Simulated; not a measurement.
# CdIn2Te4, LDA: a self-consistent calculation at fixed positions

Program: an electronic-structure code (development build), plane waves with its own PAW datasets. The cell is a known structure type with other elements put in, at an estimated volume. It was generated, and needn't be a real material.

## Input

Lengths are in Å, energies in eV and positions fractional. Keys for the starting density, mixing and convergence are left out.

```yaml
crystal:
  lattice:
    - [0.0, 6.261322, 0.0]
    - [6.261322, 0.0, 0.0]
    - [3.130661, 3.130661, -6.068129]
  atoms:
    - { symbol: Cd, position: [0.0, 0.0, 0.0] }
    - { symbol: In, position: [0.75, 0.25, 0.5] }
    - { symbol: In, position: [0.5, 0.5, 0.0] }
    - { symbol: Te, position: [0.395, 0.405, 0.73] }
    - { symbol: Te, position: [0.595, 0.125, 0.27] }
    - { symbol: Te, position: [0.875, 0.865, 0.73] }
    - { symbol: Te, position: [0.135, 0.605, 0.27] }
kpoints:
  mp_grid: { grid: [3, 3, 3], shift: [0.0, 0.0, 0.5] }
magnetization:
  spin_polarized: false
scf:
  occupations: { method: fermi_dirac }
  lower_state_search: "off"
hamiltonian:
  pseudopotentials: { kind: paw }
  xc: lda
basis:
  ecutwfc: 420
```

## Result

- Free energy: -46342.5328 eV per cell, -6620.3618 eV per atom (its zero depends on the PAW datasets)
- Energy extrapolated to zero smearing: -46342.5328 eV per cell
- Valence electrons: 110
- k-points at the start of the run: 6
- Spin: not polarised

Electrons near each atom are the smooth valence density's integral over a sphere (radii in Å: Cd 1.40, In 1.40, Te 1.40). The spheres may overlap, only waves up to 11 Å⁻¹ are summed, and the values aren't ionic charges.

| Atom | Electrons |
|---|---|
| Cd 1 | 18.71 |
| In 2 | 11.69 |
| In 3 | 11.71 |
| Te 4 | 14.22 |
| Te 5 | 14.22 |
| Te 6 | 14.22 |
| Te 7 | 14.22 |

Long-wave Fourier components of the smooth valence density, as its integral over the cell times exp(-iG·r), in electrons:

| h k l | d, Å | Re | Im |
|---|---|---|---|
| 0 0 1 | 6.068 | 10.9 | 0.00 |
| 0 1 0 | 5.564 | 3.42 | -9.42 |
| 0 1 1 | 5.564 | 3.42 | 9.42 |
| 1 0 0 | 5.564 | 3.42 | 9.42 |
| 1 0 1 | 5.564 | 3.42 | -9.42 |
| 1 1 1 | 4.427 | 16.6 | 0.00 |
| 1 -1 0 | 4.427 | 16.6 | 0.00 |
| 1 1 0 | 3.577 | 32.1 | 42.4 |
| 1 1 2 | 3.577 | 32.1 | -42.4 |
| 1 -1 1 | 3.577 | 32.1 | 42.4 |
| 1 -1 -1 | 3.577 | 32.1 | -42.4 |
| 0 1 2 | 3.398 | 9.43 | -8.91 |
| 0 1 -1 | 3.398 | 9.43 | 8.91 |
| 1 0 2 | 3.398 | 9.43 | 8.91 |

This state isn't known to be the ground state.
